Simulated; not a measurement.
# Eu4Ge2S8, LDA +U: a self-consistent calculation at fixed positions

Program: an electronic-structure code (development build), plane waves with its own PAW datasets. The cell matches entry 1526772 of the Crystallography Open Database, at 0.996 times its volume per atom.

## Input

Lengths are in Å, energies in eV and positions fractional. Keys for the starting density, mixing and convergence are left out.

```yaml
crystal:
  lattice:
    - [6.63490919, 0.0, 0.0]
    - [0.0, 6.66587143, 0.0]
    - [-2.54481677, 0.0, 7.7446759]
  atoms:
    - { symbol: Eu, position: [0.7681, 0.25, 0.5681], spin: 7.0 }
    - { symbol: Eu, position: [0.2319, 0.75, 0.4319], spin: -7.0 }
    - { symbol: Eu, position: [0.7182, 0.25, 0.0516], spin: 7.0 }
    - { symbol: Eu, position: [0.2818, 0.75, 0.9484], spin: -7.0 }
    - { symbol: Ge, position: [0.2738, 0.75, 0.2008] }
    - { symbol: Ge, position: [0.7262, 0.25, 0.7992] }
    - { symbol: S, position: [0.0996, 0.25, 0.9245] }
    - { symbol: S, position: [0.9004, 0.75, 0.0755] }
    - { symbol: S, position: [0.4949, 0.9961, 0.261] }
    - { symbol: S, position: [0.5051, 0.4961, 0.739] }
    - { symbol: S, position: [0.5051, 0.0039, 0.739] }
    - { symbol: S, position: [0.4949, 0.5039, 0.261] }
    - { symbol: S, position: [0.0789, 0.25, 0.3734] }
    - { symbol: S, position: [0.9211, 0.75, 0.6266] }
kpoints:
  mp_grid: { grid: [3, 3, 3], shift: [0.5, 0.0, 0.5] }
magnetization:
  spin_polarized: true
scf:
  occupations: { method: fermi_dirac }
  lower_state_search: "off"
hamiltonian:
  pseudopotentials: { kind: paw }
  xc: lda
  hubbard:
    projectors: all-electron-ortho-atomic
    sites: [{ species: Eu, l: f, u_eff: 6.9 }]
basis:
  ecutwfc: 420
```

## Result

- Free energy: -49640.9740 eV per cell, -3545.7839 eV per atom (its zero depends on the PAW datasets)
- Energy extrapolated to zero smearing: -49640.8906 eV per cell
- Valence electrons: 144
- k-points at the start of the run: 10
- Spin: collinear
- Total spin moment of the cell: about 0.0 μB

Electrons near each atom are the smooth valence density's integral over a sphere (radii in Å: Eu 1.40, Ge 1.40, S 1.32). The spheres may overlap, only waves up to 11 Å⁻¹ are summed, and the values aren't ionic charges. The spin moments are the program's own, from other spheres that don't overlap.

| Atom | Electrons | Spin moment, μB |
|---|---|---|
| Eu 1 | 15.33 | 6.38 |
| Eu 2 | 15.33 | -6.38 |
| Eu 3 | 15.23 | 6.45 |
| Eu 4 | 15.23 | -6.45 |
| Ge 5 | 15.01 | -0.05 |
| Ge 6 | 15.01 | 0.05 |
| S 7 | 5.12 | -0.01 |
| S 8 | 5.12 | 0.01 |
| S 9 | 5.34 | -0.01 |
| S 10 | 5.34 | 0.01 |
| S 11 | 5.34 | 0.01 |
| S 12 | 5.34 | -0.01 |
| S 13 | 5.06 | -0.06 |
| S 14 | 5.06 | 0.06 |

Long-wave Fourier components of the smooth valence density, as its integral over the cell times exp(-iG·r), in electrons:

| h k l | d, Å | Re | Im |
|---|---|---|---|
| 0 0 1 | 7.745 | 9.52 | 0.00 |
| 1 0 0 | 6.303 | -8.92 | 0.00 |
| 1 0 -1 | 5.867 | 20.5 | 0.00 |
| 0 1 1 | 5.052 | 23.4 | 0.00 |
| 0 1 -1 | 5.052 | -23.4 | 0.00 |
| 1 1 0 | 4.580 | 64.3 | 0.00 |
| 1 -1 0 | 4.580 | -64.3 | 0.00 |
| 1 1 -1 | 4.404 | 9.37 | 0.00 |
| 1 -1 -1 | 4.404 | -9.37 | 0.00 |
| 1 0 1 | 4.278 | -31.4 | 0.00 |
| 1 0 -2 | 3.884 | -7.32 | 0.00 |
| 0 0 2 | 3.872 | 5.59 | 0.00 |
| 1 1 1 | 3.601 | 3.01 | 0.00 |
| 1 -1 1 | 3.601 | -3.01 | 0.00 |

This state isn't known to be the ground state.
